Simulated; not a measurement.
# I2Li2O4H8, r2SCAN: a self-consistent calculation at fixed positions

Program: an electronic-structure code (development build), plane waves with its own PAW datasets. The cell is strained, with displaced atoms. It was generated, and needn't be a real material.

## Input

Lengths are in Å, energies in eV and positions fractional. Keys for the starting density, mixing and convergence are left out.

```yaml
crystal:
  lattice:
    - [5.318292, 0.025804, -0.015025]
    - [2.634518, 6.214172, 0.038508]
    - [1.093698, 3.091555, 6.038295]
  atoms:
    - { symbol: I, position: [0.260762, 0.129309, 0.227907] }
    - { symbol: I, position: [0.740688, 0.851056, 0.791637] }
    - { symbol: Li, position: [0.304252, 0.399846, 0.488918] }
    - { symbol: Li, position: [0.703204, 0.602634, 0.505462] }
    - { symbol: O, position: [0.0032, 0.692535, 0.311397] }
    - { symbol: O, position: [0.994208, 0.306843, 0.695778] }
    - { symbol: O, position: [0.612937, 0.483483, 0.305311] }
    - { symbol: O, position: [0.39046, 0.51601, 0.692467] }
    - { symbol: H, position: [0.973396, 0.705502, 0.161012] }
    - { symbol: H, position: [0.015717, 0.294868, 0.827557] }
    - { symbol: H, position: [0.08164, 0.822312, 0.278157] }
    - { symbol: H, position: [0.933195, 0.190432, 0.703021] }
    - { symbol: H, position: [0.550709, 0.631947, 0.165225] }
    - { symbol: H, position: [0.430417, 0.405937, 0.809612] }
    - { symbol: H, position: [0.711669, 0.377175, 0.243992] }
    - { symbol: H, position: [0.256092, 0.641076, 0.733821] }
kpoints:
  mp_grid: { grid: [4, 3, 3], shift: [0.5, 0.5, 0.0] }
magnetization:
  spin_polarized: false
scf:
  occupations: { method: fermi_dirac }
  lower_state_search: "off"
hamiltonian:
  pseudopotentials: { kind: paw }
  xc: r2scan
basis:
  ecutwfc: 500
```

## Result

- Free energy: -17874.3396 eV per cell, -1117.1462 eV per atom (its zero depends on the PAW datasets)
- Energy extrapolated to zero smearing: -17874.3396 eV per cell
- Valence electrons: 72
- k-points at the start of the run: 18
- Spin: not polarised

Electrons near each atom are the smooth valence density's integral over a sphere (radii in Å: I 1.40, Li 1.40, O 0.95, H 0.66). The spheres may overlap, only waves up to 11 Å⁻¹ are summed, and the values aren't ionic charges.

| Atom | Electrons |
|---|---|
| I 1 | 15.15 |
| I 2 | 15.15 |
| Li 3 | 3.29 |
| Li 4 | 3.31 |
| O 5 | 5.96 |
| O 6 | 6.15 |
| O 7 | 6.06 |
| O 8 | 6.21 |
| H 9 | 0.90 |
| H 10 | 1.27 |
| H 11 | 0.90 |
| H 12 | 1.12 |
| H 13 | 1.03 |
| H 14 | 1.73 |
| H 15 | 1.11 |
| H 16 | 0.97 |

Long-wave Fourier components of the smooth valence density, as its integral over the cell times exp(-iG·r), in electrons:

| h k l | d, Å | Re | Im |
|---|---|---|---|
| 0 0 1 | 6.018 | -6.04 | -0.35 |
| 0 1 1 | 5.524 | 1.32 | -0.17 |
| 0 1 0 | 5.502 | -2.45 | 1.32 |
| 1 0 0 | 4.883 | 0.57 | 0.09 |
| 1 1 0 | 4.583 | -15.4 | -1.39 |
| 1 1 1 | 4.474 | -16.2 | -0.10 |
| 1 0 -1 | 3.866 | 16.9 | 1.22 |
| 1 0 1 | 3.722 | -16.6 | 1.80 |
| 0 1 2 | 3.376 | -16.2 | 1.57 |
| 0 1 -1 | 3.361 | 17.5 | 2.42 |
| 1 2 1 | 3.265 | 2.60 | -0.12 |
| 1 -1 -1 | 3.171 | 30.4 | 0.19 |
| 1 1 -1 | 3.155 | 4.51 | 0.69 |
| 1 -1 0 | 3.126 | 21.5 | -1.04 |

This state isn't known to be the ground state.
